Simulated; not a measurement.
# Li4Cd2Si2O8, r2SCAN: a self-consistent calculation at fixed positions

Program: an electronic-structure code (development build), plane waves with its own PAW datasets. The cell is a known structure type with other elements put in, at an estimated volume. It was generated, and needn't be a real material.

## Input

Lengths are in Å, energies in eV and positions fractional. Keys for the starting density, mixing and convergence are left out.

```yaml
crystal:
  lattice:
    - [6.65803, 0.0, 0.0]
    - [0.0, 5.675677, 0.0]
    - [0.0, 0.0, 5.273411]
  atoms:
    - { symbol: Li, position: [0.24615, 0.33081, 0.00692] }
    - { symbol: Li, position: [0.25385, 0.66919, 0.50692] }
    - { symbol: Li, position: [0.75385, 0.33081, 0.00692] }
    - { symbol: Li, position: [0.74615, 0.66919, 0.50692] }
    - { symbol: Cd, position: [0.5, 0.82806, 0.99801] }
    - { symbol: Cd, position: [0.0, 0.17194, 0.49801] }
    - { symbol: Si, position: [0.0, 0.83175, 0.00943] }
    - { symbol: Si, position: [0.5, 0.16825, 0.50943] }
    - { symbol: O, position: [0.21837, 0.68523, 0.89528] }
    - { symbol: O, position: [0.28163, 0.31477, 0.39528] }
    - { symbol: O, position: [0.78163, 0.68523, 0.89528] }
    - { symbol: O, position: [0.71837, 0.31477, 0.39528] }
    - { symbol: O, position: [0.0, 0.12537, 0.92156] }
    - { symbol: O, position: [0.5, 0.87463, 0.42156] }
    - { symbol: O, position: [0.5, 0.17326, 0.84733] }
    - { symbol: O, position: [0.0, 0.82674, 0.34733] }
kpoints:
  mp_grid: { grid: [3, 3, 4], shift: [0.5, 0.5, 0.0] }
magnetization:
  spin_polarized: false
scf:
  occupations: { method: cold, width: 0.0135 }
  lower_state_search: "off"
hamiltonian:
  pseudopotentials: { kind: paw }
  xc: r2scan
basis:
  ecutwfc: 500
```

## Result

- Free energy: -23198.6356 eV per cell, -1449.9147 eV per atom (its zero depends on the PAW datasets)
- Energy extrapolated to zero smearing: -23198.6356 eV per cell
- Valence electrons: 108
- k-points at the start of the run: 12
- Spin: not polarised

Electrons near each atom are the smooth valence density's integral over a sphere (radii in Å: Li 1.40, Cd 1.40, Si 1.40, O 0.95). The spheres may overlap, only waves up to 11 Å⁻¹ are summed, and the values aren't ionic charges.

| Atom | Electrons |
|---|---|
| Li 1 | 3.08 |
| Li 2 | 3.08 |
| Li 3 | 3.08 |
| Li 4 | 3.08 |
| Cd 5 | 18.88 |
| Cd 6 | 18.88 |
| Si 7 | 5.20 |
| Si 8 | 5.20 |
| O 9 | 5.75 |
| O 10 | 5.75 |
| O 11 | 5.75 |
| O 12 | 5.75 |
| O 13 | 5.76 |
| O 14 | 5.76 |
| O 15 | 5.76 |
| O 16 | 5.76 |

Long-wave Fourier components of the smooth valence density, as its integral over the cell times exp(-iG·r), in electrons:

| h k l | d, Å | Re | Im |
|---|---|---|---|
| 0 1 0 | 5.676 | 18.5 | 0.00 |
| 1 1 0 | 4.319 | 0.00 | -19.6 |
| 1 -1 0 | 4.319 | 0.00 | 19.6 |
| 1 0 1 | 4.134 | -21.5 | -1.73 |
| 1 0 -1 | 4.134 | -21.5 | 1.73 |
| 0 1 1 | 3.863 | -1.09 | 25.8 |
| 0 1 -1 | 3.863 | 1.09 | 25.8 |
| 1 1 1 | 3.341 | -10.2 | -1.66 |
| 1 1 -1 | 3.341 | -10.2 | 1.66 |
| 1 -1 1 | 3.341 | -10.2 | -1.66 |
| 1 -1 -1 | 3.341 | -10.2 | 1.66 |
| 2 0 0 | 3.329 | 24.4 | 0.00 |
| 2 1 0 | 2.872 | 33.5 | 0.00 |
| 2 -1 0 | 2.872 | 33.5 | 0.00 |

This state isn't known to be the ground state.
